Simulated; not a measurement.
# As2NiHf, PBE: a self-consistent calculation at fixed positions

Program: an electronic-structure code (development build), plane waves with its own PAW datasets. The cell is a known structure type with other elements put in, then strained and with its atoms displaced. It was generated, and needn't be a real material.

## Input

Lengths are in Å, energies in eV and positions fractional. Keys for the starting density, mixing and convergence are left out.

```yaml
crystal:
  lattice:
    - [-0.015408, 3.366042, 0.001873]
    - [3.132075, -1.697378, 0.012292]
    - [-0.862959, 1.683402, -6.194566]
  atoms:
    - { symbol: As, position: [0.18376, 0.719648, 0.22583] }
    - { symbol: As, position: [0.702764, 0.20571, 0.755661] }
    - { symbol: Ni, position: [0.959096, 0.015122, 0.011963] }
    - { symbol: Hf, position: [0.437159, 0.464959, 0.544764] }
kpoints:
  mp_grid: { grid: [6, 6, 3], shift: [0.0, 0.0, 0.0] }
magnetization:
  spin_polarized: false
scf:
  occupations: { method: fermi_dirac }
  lower_state_search: "off"
hamiltonian:
  pseudopotentials: { kind: paw }
  xc: pbe
basis:
  ecutwfc: 420
```

## Result

- Free energy: -31273.2617 eV per cell, -7818.3154 eV per atom (its zero depends on the PAW datasets)
- Energy extrapolated to zero smearing: -31273.2045 eV per cell
- Valence electrons: 74
- k-points at the start of the run: 56
- Spin: not polarised

Electrons near each atom are the smooth valence density's integral over a sphere (radii in Å: As 1.40, Ni 1.38, Hf 1.40). The spheres may overlap, only waves up to 11 Å⁻¹ are summed, and the values aren't ionic charges.

| Atom | Electrons |
|---|---|
| As 1 | 14.26 |
| As 2 | 14.80 |
| Ni 3 | 17.73 |
| Hf 4 | 24.42 |

Long-wave Fourier components of the smooth valence density, as its integral over the cell times exp(-iG·r), in electrons:

| h k l | d, Å | Re | Im |
|---|---|---|---|
| 0 0 1 | 6.192 | -3.19 | 5.37 |
| 0 0 2 | 3.096 | 8.56 | -14.0 |
| 0 1 0 | 3.093 | -2.70 | -5.05 |
| 0 1 -1 | 2.938 | 9.11 | 4.55 |
| 1 -1 1 | 2.931 | -7.91 | 4.79 |
| 1 0 0 | 2.910 | -1.65 | -2.69 |
| 1 -1 0 | 2.844 | 9.77 | 5.17 |
| 1 0 1 | 2.822 | 12.1 | -3.47 |
| 0 1 1 | 2.623 | 45.7 | 2.12 |
| 1 -1 2 | 2.490 | 42.3 | 0.72 |
| 1 0 -1 | 2.479 | 40.0 | 18.5 |
| 0 1 -2 | 2.361 | -2.06 | -9.91 |
| 1 -1 -1 | 2.337 | -1.85 | -1.32 |
| 1 0 2 | 2.324 | -5.86 | 1.76 |

This state isn't known to be the ground state.
